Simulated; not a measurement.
# PtCl6Zn, PBE: a self-consistent calculation at fixed positions

Program: an electronic-structure code (development build), plane waves with its own PAW datasets. The cell is a known structure type with other elements put in, then strained and with its atoms displaced. It was generated, and needn't be a real material.

## Input

Lengths are in Å, energies in eV and positions fractional. Keys for the starting density, mixing and convergence are left out.

```yaml
crystal:
  lattice:
    - [3.06823, 5.571029, 0.038146]
    - [-3.180392, 5.635786, 0.079165]
    - [-0.000557, -3.672953, 5.816543]
  atoms:
    - { symbol: Pt, position: [0.020253, 0.98567, 0.987792] }
    - { symbol: Cl, position: [0.284793, 0.618723, 0.754228] }
    - { symbol: Cl, position: [0.894695, 0.208824, 0.709139] }
    - { symbol: Cl, position: [0.645252, 0.858828, 0.714227] }
    - { symbol: Cl, position: [0.737242, 0.378515, 0.244208] }
    - { symbol: Cl, position: [0.162938, 0.790053, 0.269782] }
    - { symbol: Cl, position: [0.343892, 0.168118, 0.266302] }
    - { symbol: Zn, position: [0.457514, 0.509654, 0.521843] }
kpoints:
  mp_grid: { grid: [4, 4, 3], shift: [0.5, 0.0, 0.5] }
magnetization:
  spin_polarized: false
scf:
  occupations: { method: gaussian, width: 0.0532 }
  lower_state_search: "off"
hamiltonian:
  pseudopotentials: { kind: paw }
  xc: pbe
basis:
  ecutwfc: 420
```

## Result

- Free energy: -22322.0220 eV per cell, -2790.2528 eV per atom (its zero depends on the PAW datasets)
- Energy extrapolated to zero smearing: -22322.0220 eV per cell
- Valence electrons: 72
- k-points at the start of the run: 24
- Spin: not polarised

Electrons near each atom are the smooth valence density's integral over a sphere (radii in Å: Pt 1.40, Cl 1.28, Zn 1.40). The spheres may overlap, only waves up to 11 Å⁻¹ are summed, and the values aren't ionic charges.

| Atom | Electrons |
|---|---|
| Pt 1 | 16.67 |
| Cl 2 | 6.36 |
| Cl 3 | 6.12 |
| Cl 4 | 6.10 |
| Cl 5 | 6.05 |
| Cl 6 | 6.20 |
| Cl 7 | 6.18 |
| Zn 8 | 11.45 |

Long-wave Fourier components of the smooth valence density, as its integral over the cell times exp(-iG·r), in electrons:

| h k l | d, Å | Re | Im |
|---|---|---|---|
| 0 0 1 | 5.854 | 1.17 | 2.32 |
| 1 1 -1 | 5.305 | 7.09 | -4.13 |
| 0 1 0 | 5.284 | 5.50 | 1.32 |
| 1 0 0 | 5.169 | 3.88 | -5.93 |
| 1 1 0 | 4.768 | 30.8 | -0.09 |
| 0 1 -1 | 4.619 | 27.8 | 0.51 |
| 1 0 -1 | 4.608 | 27.9 | 0.05 |
| 0 1 1 | 3.469 | 14.5 | 0.81 |
| 1 1 -2 | 3.421 | 15.8 | 2.65 |
| 1 0 1 | 3.408 | 15.8 | 0.28 |
| 1 2 -1 | 3.234 | 7.79 | 4.93 |
| 2 1 -1 | 3.177 | 6.23 | 3.09 |
| 1 -1 0 | 3.124 | 13.2 | 1.73 |
| 1 1 1 | 3.004 | 1.59 | -0.11 |

This state isn't known to be the ground state.
